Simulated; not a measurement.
# WFeBa2O6, a composed functional: a self-consistent calculation at fixed positions

Program: an electronic-structure code (development build), plane waves with its own PAW datasets. The cell is strained, with displaced atoms. It was generated, and needn't be a real material.

## Input

Lengths are in Å, energies in eV and positions fractional. Keys for the starting density, mixing and convergence are left out.

```yaml
crystal:
  lattice:
    - [-2.840502, 2.876243, 4.050215]
    - [2.809017, -2.833434, 3.997594]
    - [2.82396, 2.816892, -4.019894]
  atoms:
    - { symbol: W, position: [0.001514, 0.989175, 0.993664] }
    - { symbol: Fe, position: [0.496266, 0.491038, 0.993349] }
    - { symbol: Ba, position: [0.750798, 0.241299, 0.497414] }
    - { symbol: Ba, position: [0.250138, 0.757586, 0.507053] }
    - { symbol: O, position: [0.237826, 0.229699, 0.473138] }
    - { symbol: O, position: [0.238092, 0.767503, 0.005455] }
    - { symbol: O, position: [0.758462, 0.761358, 0.52376] }
    - { symbol: O, position: [0.759547, 0.250659, 0.013502] }
    - { symbol: O, position: [0.228303, 0.222806, 0.991037] }
    - { symbol: O, position: [0.760544, 0.77353, 0.008657] }
kpoints:
  mp_grid: { grid: [2, 2, 3], shift: [0, 0, 0] }
magnetization:
  spin_polarized: false
scf:
  occupations: { method: gaussian, width: 0.0132 }
hamiltonian:
  pseudopotentials: { kind: paw }
  xc:
    exchange: pbe
    correlation: pbe
    exx: { coeff: 0.484, omega: 0.255 }
basis:
  ecutwfc: 420
```

## Result

The hybrid ran on the mesh above. Its free energy and density were then corrected to a 4×4×5 mesh, by adding the change that a PBE run showed between the two meshes.

- Free energy: -30193.8217 eV per cell, -3019.3822 eV per atom (its zero depends on the PAW datasets)
- Valence electrons: 86
- k-points at the start of the run: 8
- Spin: not polarised

Electrons near each atom are the smooth valence density's integral over a sphere (radii in Å: W 1.40, Fe 1.40, Ba 1.40, O 0.95). The spheres may overlap, only waves up to 11 Å⁻¹ are summed, and the values aren't ionic charges.

| Atom | Electrons |
|---|---|
| W 1 | 13.67 |
| Fe 2 | 15.57 |
| Ba 3 | 7.39 |
| Ba 4 | 7.39 |
| O 5 | 5.83 |
| O 6 | 5.86 |
| O 7 | 5.84 |
| O 8 | 5.79 |
| O 9 | 5.85 |
| O 10 | 5.83 |

Long-wave Fourier components of the smooth valence density, as its integral over the cell times exp(-iG·r), in electrons:

| h k l | d, Å | Re | Im |
|---|---|---|---|
| 1 0 0 | 4.671 | -0.93 | -0.30 |
| 1 0 -1 | 4.632 | -1.95 | -0.09 |
| 0 1 -1 | 4.624 | -1.16 | 0.08 |
| 0 1 0 | 4.598 | 0.45 | -0.14 |
| 1 1 -1 | 4.024 | 22.2 | 0.46 |
| 1 -1 0 | 4.016 | 22.0 | -1.67 |
| 0 0 1 | 3.993 | 22.0 | 0.34 |
| 2 0 -1 | 2.861 | 15.2 | -1.45 |
| 1 -1 1 | 2.846 | 15.1 | -0.06 |
| 1 1 0 | 2.837 | 15.3 | 0.09 |
| 1 1 -2 | 2.831 | 15.1 | 0.03 |
| 0 2 -1 | 2.824 | 15.1 | 2.25 |
| 1 -1 -1 | 2.816 | 14.9 | -2.22 |
| 2 -1 0 | 2.437 | -5.73 | -0.51 |

This state isn't known to be the ground state.
